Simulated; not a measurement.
# CsF3V, a composed functional: a self-consistent calculation at fixed positions

Program: an electronic-structure code (development build), plane waves with its own PAW datasets. The cell is a known structure type with other elements put in, then strained and with its atoms displaced. It was generated, and needn't be a real material.

## Input

Lengths are in Å, energies in eV and positions fractional. Keys for the starting density, mixing and convergence are left out.

```yaml
crystal:
  lattice:
    - [4.262469, -0.020564, -0.01089]
    - [-0.020564, 4.335902, 0.006122]
    - [-0.01089, 0.006122, 4.289831]
  atoms:
    - { symbol: Cs, position: [0.005711, 0.005013, 0.998945], spin: 0.0 }
    - { symbol: F, position: [0.497482, 0.512422, 0.998353], spin: 0.0 }
    - { symbol: F, position: [0.006509, 0.502195, 0.502632], spin: 0.0 }
    - { symbol: F, position: [0.491782, 0.005474, 0.497486], spin: 0.0 }
    - { symbol: V, position: [0.50169, 0.502788, 0.50691], spin: 2.0 }
kpoints:
  mp_grid: { grid: [3, 3, 3], shift: [0, 0, 0] }
magnetization:
  spin_polarized: true
scf:
  occupations: { method: methfessel_paxton, width: 0.0275 }
hamiltonian:
  pseudopotentials: { kind: paw }
  xc: { preset: r2scan0, exx: 0.109 }
basis:
  ecutwfc: 500
```

## Result

The hybrid ran on the mesh above. Its free energy and density were then corrected to a 4×4×4 mesh, by adding the change that an r2SCAN run showed between the two meshes.

- Free energy: -11038.0508 eV per cell, -2207.6102 eV per atom (its zero depends on the PAW datasets)
- Valence electrons: 43
- k-points at the start of the run: 14
- Spin: collinear
- Total spin moment of the cell: about 3.0 μB

Electrons near each atom are the smooth valence density's integral over a sphere (radii in Å: Cs 1.40, F 0.96, V 1.40). The spheres may overlap, only waves up to 11 Å⁻¹ are summed, and the values aren't ionic charges. The spin moments are the program's own, from other spheres that don't overlap.

| Atom | Electrons | Spin moment, μB |
|---|---|---|
| Cs 1 | 6.72 | 0.00 |
| F 2 | 6.76 | 0.02 |
| F 3 | 6.76 | 0.03 |
| F 4 | 6.76 | 0.02 |
| V 5 | 11.97 | 2.31 |

Long-wave Fourier components of the smooth valence density, as its integral over the cell times exp(-iG·r), in electrons:

| h k l | d, Å | Re | Im |
|---|---|---|---|
| 0 1 0 | 4.336 | -11.3 | 0.38 |
| 0 0 1 | 4.290 | -11.3 | 0.54 |
| 1 0 0 | 4.262 | -11.3 | -0.76 |
| 1 -1 0 | 3.054 | 5.95 | 0.24 |
| 0 1 1 | 3.054 | 5.94 | -0.28 |
| 0 1 -1 | 3.045 | 5.94 | 0.90 |
| 1 0 -1 | 3.031 | 5.87 | 0.46 |
| 1 1 0 | 3.025 | 5.85 | -0.57 |
| 1 0 1 | 3.016 | 5.82 | 0.01 |
| 1 -1 -1 | 2.495 | 9.30 | 0.32 |
| 1 -1 1 | 2.481 | 9.21 | 1.07 |
| 1 1 -1 | 2.474 | 9.20 | -0.79 |
| 1 1 1 | 2.470 | 9.20 | -0.03 |
| 0 2 0 | 2.168 | 20.4 | -1.39 |

This state isn't known to be the ground state. A hybrid can settle in a wrong state on a partly filled d or f shell, so these values are doubtful.
